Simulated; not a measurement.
# Tl4, PBE: a self-consistent calculation at fixed positions

Program: an electronic-structure code (development build), plane waves with its own PAW datasets. The cell is strained, with displaced atoms. It was generated, and needn't be a real material.

## Input

Lengths are in Å, energies in eV and positions fractional. Keys for the starting density, mixing and convergence are left out.

```yaml
crystal:
  lattice:
    - [-3.981172, -0.017601, 4.00628]
    - [3.956635, -0.020435, 3.981743]
    - [-0.001417, 3.932309, -0.019018]
  atoms:
    - { symbol: Tl, position: [0.103498, 0.986114, 0.98127] }
    - { symbol: Tl, position: [0.995815, 0.521484, 0.695754] }
    - { symbol: Tl, position: [0.39993, 0.989733, 0.358284] }
    - { symbol: Tl, position: [0.461387, 0.503189, 0.029779] }
kpoints:
  mp_grid: { grid: [3, 3, 5], shift: [0.0, 0.5, 0.0] }
magnetization:
  spin_polarized: false
scf:
  occupations: { method: fermi_dirac, width: 0.0198 }
  lower_state_search: "off"
hamiltonian:
  pseudopotentials: { kind: paw }
  xc: pbe
basis:
  ecutwfc: 420
```

## Result

- Free energy: -45772.7180 eV per cell, -11443.1795 eV per atom (its zero depends on the PAW datasets)
- Energy extrapolated to zero smearing: -45772.7156 eV per cell
- Valence electrons: 52
- k-points at the start of the run: 23
- Spin: not polarised

Electrons near each atom are the smooth valence density's integral over a sphere (radii in Å: Tl 1.40). The spheres may overlap, only waves up to 11 Å⁻¹ are summed, and the values aren't ionic charges.

| Atom | Electrons |
|---|---|
| Tl 1 | 11.67 |
| Tl 2 | 11.27 |
| Tl 3 | 11.64 |
| Tl 4 | 11.28 |

Long-wave Fourier components of the smooth valence density, as its integral over the cell times exp(-iG·r), in electrons:

| h k l | d, Å | Re | Im |
|---|---|---|---|
| 1 0 0 | 5.648 | 0.17 | -14.9 |
| 0 1 0 | 5.613 | 0.05 | 3.23 |
| 1 1 0 | 3.994 | 0.54 | -7.46 |
| 1 -1 0 | 3.969 | -1.10 | -9.75 |
| 0 0 1 | 3.932 | 8.84 | 0.86 |
| 1 0 -1 | 3.237 | 3.45 | -17.3 |
| 0 1 -1 | 3.232 | -1.53 | 10.6 |
| 1 0 1 | 3.218 | -3.33 | 10.1 |
| 0 1 1 | 3.210 | -2.75 | -10.2 |
| 2 0 0 | 2.824 | 15.7 | 3.25 |
| 1 1 -1 | 2.816 | 20.0 | 3.06 |
| 0 2 0 | 2.807 | 25.1 | -0.02 |
| 1 -1 1 | 2.794 | 15.2 | -2.52 |
| 1 -1 -1 | 2.792 | 17.0 | 2.20 |

This state isn't known to be the ground state.
